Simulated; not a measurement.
# P4Pd4Cd2, r2SCAN: a self-consistent calculation at fixed positions

Program: an electronic-structure code (development build), plane waves with its own PAW datasets. The cell is a known structure type with other elements put in, at an estimated volume. It was generated, and needn't be a real material.

## Input

Lengths are in Å, energies in eV and positions fractional. Keys for the starting density, mixing and convergence are left out.

```yaml
crystal:
  lattice:
    - [0.0, 5.42814966, 0.0]
    - [4.71623889, -2.71407433, 0.0]
    - [1.76683328, 0.0, -7.25885251]
  atoms:
    - { symbol: P, position: [0.49104, 0.70288, 0.64786] }
    - { symbol: P, position: [0.78816, 0.29712, 0.85214] }
    - { symbol: P, position: [0.50896, 0.29712, 0.35214] }
    - { symbol: P, position: [0.21184, 0.70288, 0.14786] }
    - { symbol: Pd, position: [0.2688, 0.26626, 0.99699] }
    - { symbol: Pd, position: [0.00254, 0.73374, 0.50301] }
    - { symbol: Pd, position: [0.7312, 0.73374, 0.00301] }
    - { symbol: Pd, position: [0.99746, 0.26626, 0.49699] }
    - { symbol: Cd, position: [0.1345, 0.0, 0.75] }
    - { symbol: Cd, position: [0.8655, 0.0, 0.25] }
kpoints:
  mp_grid: { grid: [4, 4, 3], shift: [0.0, 0.0, 0.5] }
magnetization:
  spin_polarized: false
scf:
  occupations: { method: fermi_dirac, width: 0.0264 }
  lower_state_search: "off"
hamiltonian:
  pseudopotentials: { kind: paw }
  xc: r2scan
basis:
  ecutwfc: 500
```

## Result

- Free energy: -47511.1584 eV per cell, -4751.1158 eV per atom (its zero depends on the PAW datasets)
- Energy extrapolated to zero smearing: -47511.1531 eV per cell
- Valence electrons: 132
- k-points at the start of the run: 17
- Spin: not polarised

Electrons near each atom are the smooth valence density's integral over a sphere (radii in Å: P 1.39, Pd 1.40, Cd 1.40). The spheres may overlap, only waves up to 11 Å⁻¹ are summed, and the values aren't ionic charges.

| Atom | Electrons |
|---|---|
| P 1 | 3.99 |
| P 2 | 3.99 |
| P 3 | 3.99 |
| P 4 | 3.99 |
| Pd 5 | 17.38 |
| Pd 6 | 17.38 |
| Pd 7 | 17.38 |
| Pd 8 | 17.38 |
| Cd 9 | 19.05 |
| Cd 10 | 19.05 |

Long-wave Fourier components of the smooth valence density, as its integral over the cell times exp(-iG·r), in electrons:

| h k l | d, Å | Re | Im |
|---|---|---|---|
| 1 0 0 | 4.670 | 43.5 | 0.00 |
| 1 -1 0 | 4.670 | 43.5 | 0.00 |
| 0 1 0 | 4.582 | 23.4 | 0.00 |
| 1 0 1 | 4.163 | -7.28 | 0.00 |
| 1 -1 -1 | 4.163 | 7.28 | 0.00 |
| 1 0 -1 | 3.728 | -46.0 | 0.00 |
| 1 -1 1 | 3.728 | 46.0 | 0.00 |
| 0 0 2 | 3.629 | 20.4 | 0.00 |
| 0 1 2 | 3.243 | -23.4 | 0.00 |
| 1 0 2 | 3.049 | 1.03 | 0.00 |
| 1 -1 -2 | 3.049 | 1.03 | 0.00 |
| 2 -1 0 | 2.714 | -9.47 | 0.00 |
| 1 -1 2 | 2.712 | 4.52 | 0.00 |
| 1 0 -2 | 2.712 | 4.52 | 0.00 |

This state isn't known to be the ground state.
